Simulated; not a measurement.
# OsZrF6, a composed functional: a self-consistent calculation at fixed positions

Program: an electronic-structure code (development build), plane waves with its own PAW datasets. The cell is a known structure type with other elements put in, at an estimated volume. It was generated, and needn't be a real material.

## Input

Lengths are in Å, energies in eV and positions fractional. Keys for the starting density, mixing and convergence are left out.

```yaml
crystal:
  lattice:
    - [0.0, 3.99333121, 3.99333121]
    - [3.99333121, 0.0, 3.99333121]
    - [3.99333121, 3.99333121, 0.0]
  atoms:
    - { symbol: Os, position: [0.0, 0.0, 0.0] }
    - { symbol: Zr, position: [0.5, 0.5, 0.5] }
    - { symbol: F, position: [0.748, 0.252, 0.252] }
    - { symbol: F, position: [0.252, 0.748, 0.252] }
    - { symbol: F, position: [0.252, 0.748, 0.748] }
    - { symbol: F, position: [0.748, 0.252, 0.748] }
    - { symbol: F, position: [0.252, 0.252, 0.748] }
    - { symbol: F, position: [0.748, 0.748, 0.252] }
kpoints:
  mp_grid: { grid: [4, 4, 4], shift: [0.0, 0.0, 0.0] }
magnetization:
  spin_polarized: false
scf:
  occupations: { method: fermi_dirac }
  lower_state_search: "off"
hamiltonian:
  pseudopotentials: { kind: paw }
  xc: { exchange: r2scan, correlation: pbe }
basis:
  ecutwfc: 500
```

## Result

- Free energy: -20452.8946 eV per cell, -2556.6118 eV per atom (its zero depends on the PAW datasets)
- Energy extrapolated to zero smearing: -20452.8946 eV per cell
- Valence electrons: 70
- k-points at the start of the run: 8
- Spin: not polarised

Electrons near each atom are the smooth valence density's integral over a sphere (radii in Å: Os 1.40, Zr 1.40, F 0.96). The spheres may overlap, only waves up to 11 Å⁻¹ are summed, and the values aren't ionic charges.

| Atom | Electrons |
|---|---|
| Os 1 | 15.20 |
| Zr 2 | 10.68 |
| F 3 | 6.84 |
| F 4 | 6.84 |
| F 5 | 6.84 |
| F 6 | 6.84 |
| F 7 | 6.84 |
| F 8 | 6.84 |

Long-wave Fourier components of the smooth valence density, as its integral over the cell times exp(-iG·r), in electrons:

| h k l | d, Å | Re | Im |
|---|---|---|---|
| 0 1 0 | 4.611 | 3.53 | 0.00 |
| 1 0 0 | 4.611 | 3.53 | 0.00 |
| 0 0 1 | 4.611 | 3.53 | 0.00 |
| 1 1 1 | 4.611 | 3.53 | 0.00 |
| 1 1 0 | 3.993 | 31.1 | 0.00 |
| 0 1 1 | 3.993 | 31.1 | 0.00 |
| 1 0 1 | 3.993 | 31.1 | 0.00 |
| 1 2 1 | 2.824 | 3.37 | 0.00 |
| 1 -1 0 | 2.824 | 3.37 | 0.00 |
| 2 1 1 | 2.824 | 3.37 | 0.00 |
| 0 1 -1 | 2.824 | 3.37 | 0.00 |
| 1 0 -1 | 2.824 | 3.37 | 0.00 |
| 1 1 2 | 2.824 | 3.37 | 0.00 |
| 0 2 1 | 2.408 | 2.78 | 0.00 |

This state isn't known to be the ground state.
